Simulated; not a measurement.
# Ti2N2Br2, r2SCAN: a self-consistent calculation at fixed positions

Program: an electronic-structure code (development build), plane waves with its own PAW datasets. The cell is strained, with displaced atoms. It was generated, and needn't be a real material.

## Input

Lengths are in Å, energies in eV and positions fractional. Keys for the starting density, mixing and convergence are left out.

```yaml
crystal:
  lattice:
    - [3.876503, 0.003216, -0.01659]
    - [0.002743, 3.302026, -0.013105]
    - [-0.035199, -0.032603, 8.225026]
  atoms:
    - { symbol: Ti, position: [0.002209, 0.481998, 0.073741] }
    - { symbol: Ti, position: [0.493311, 0.009866, 0.918709] }
    - { symbol: "N", position: [0.000711, 0.998392, 0.947947] }
    - { symbol: "N", position: [0.511857, 0.487611, 0.048826] }
    - { symbol: Br, position: [0.004207, 0.009104, 0.326681] }
    - { symbol: Br, position: [0.501619, 0.508261, 0.674199] }
kpoints:
  mp_grid: { grid: [5, 5, 3], shift: [0.0, 0.0, 0.5] }
magnetization:
  spin_polarized: false
scf:
  occupations: { method: cold, width: 0.0823 }
  lower_state_search: "off"
hamiltonian:
  pseudopotentials: { kind: paw }
  xc: r2scan
basis:
  ecutwfc: 500
```

## Result

- Free energy: -11373.3080 eV per cell, -1895.5513 eV per atom (its zero depends on the PAW datasets)
- Energy extrapolated to zero smearing: -11373.3080 eV per cell
- Valence electrons: 48
- k-points at the start of the run: 38
- Spin: not polarised

Electrons near each atom are the smooth valence density's integral over a sphere (radii in Å: Ti 1.40, N 1.02, Br 1.40). The spheres may overlap, only waves up to 11 Å⁻¹ are summed, and the values aren't ionic charges.

| Atom | Electrons |
|---|---|
| Ti 1 | 11.88 |
| Ti 2 | 11.85 |
| N 3 | 5.15 |
| N 4 | 5.14 |
| Br 5 | 6.11 |
| Br 6 | 6.14 |

Long-wave Fourier components of the smooth valence density, as the integral over the cell of the density times exp(-iG·r), in electrons:

| h k l | d, Å | Re | Im |
|---|---|---|---|
| 0 0 1 | 8.225 | 22.7 | 0.55 |
| 0 0 2 | 4.112 | 11.5 | 0.65 |
| 1 0 0 | 3.876 | 0.02 | -0.26 |
| 1 0 -1 | 3.518 | 0.06 | 11.5 |
| 1 0 1 | 3.495 | 0.24 | -11.6 |
| 0 1 0 | 3.302 | 0.05 | -1.65 |
| 0 1 -1 | 3.073 | 0.39 | -5.02 |
| 0 1 1 | 3.056 | -0.69 | 2.28 |
| 1 0 -2 | 2.833 | 0.10 | 3.37 |
| 1 0 2 | 2.809 | 0.90 | -3.40 |
| 0 0 3 | 2.741 | 10.1 | 0.19 |
| 0 1 -2 | 2.585 | -0.31 | -18.2 |
| 0 1 2 | 2.565 | -0.74 | 16.4 |
| 1 1 0 | 2.516 | -2.55 | -0.76 |

This state isn't known to be the ground state.
